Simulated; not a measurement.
# MnF3, PBE: a self-consistent calculation at fixed positions

Program: an electronic-structure code (development build), plane waves with its own PAW datasets. The cell is a known structure type with other elements put in, at an estimated volume. It was generated, and needn't be a real material.

## Input

Lengths are in Å, energies in eV and positions fractional. Keys for the starting density, mixing and convergence are left out.

```yaml
crystal:
  lattice:
    - [3.88351066, 0.0, 0.0]
    - [0.0, 3.88351066, 0.0]
    - [0.0, 0.0, 3.88351066]
  atoms:
    - { symbol: Mn, position: [0.0, 0.0, 0.0], spin: 4.5 }
    - { symbol: F, position: [0.5, 0.0, 0.0] }
    - { symbol: F, position: [0.0, 0.5, 0.0] }
    - { symbol: F, position: [0.0, 0.0, 0.5] }
kpoints:
  mp_grid: { grid: [5, 5, 5], shift: [0.5, 0.5, 0.5] }
magnetization:
  spin_polarized: true
scf:
  occupations: { method: fermi_dirac }
hamiltonian:
  pseudopotentials: { kind: paw }
  xc: pbe
basis:
  ecutwfc: 420
```

## Result

- Free energy: -6325.4574 eV per cell, -1581.3643 eV per atom (its zero depends on the PAW datasets)
- Energy extrapolated to zero smearing: -6325.4510 eV per cell
- Valence electrons: 36
- k-points at the start of the run: 10
- Spin: collinear
- Total spin moment of the cell: about 4.0 μB

Electrons near each atom are the smooth valence density's integral over a sphere (radii in Å: Mn 1.40, F 0.96). The spheres may overlap, only waves up to 11 Å⁻¹ are summed, and the values aren't ionic charges. The spin moments are the program's own, from other spheres that don't overlap.

| Atom | Electrons | Spin moment, μB |
|---|---|---|
| Mn 1 | 14.91 | 3.34 |
| F 2 | 6.72 | 0.05 |
| F 3 | 6.72 | 0.05 |
| F 4 | 6.72 | 0.05 |

Long-wave Fourier components of the smooth valence density, as the integral over the cell of the density times exp(-iG·r), in electrons:

| h k l | d, Å | Re | Im |
|---|---|---|---|
| 0 0 1 | 3.884 | 17.5 | 0.00 |
| 0 1 0 | 3.884 | 17.5 | 0.00 |
| 1 0 0 | 3.884 | 17.5 | 0.00 |
| 0 1 1 | 2.746 | 4.41 | 0.00 |
| 0 1 -1 | 2.746 | 4.41 | 0.00 |
| 1 0 1 | 2.746 | 4.41 | 0.00 |
| 1 0 -1 | 2.746 | 4.41 | 0.00 |
| 1 1 0 | 2.746 | 4.41 | 0.00 |
| 1 -1 0 | 2.746 | 4.41 | 0.00 |
| 1 1 1 | 2.242 | -5.02 | 0.00 |
| 1 1 -1 | 2.242 | -5.02 | 0.00 |
| 1 -1 1 | 2.242 | -5.02 | 0.00 |
| 1 -1 -1 | 2.242 | -5.02 | 0.00 |
| 0 0 2 | 1.942 | 18.9 | 0.00 |

This state isn't known to be the ground state.
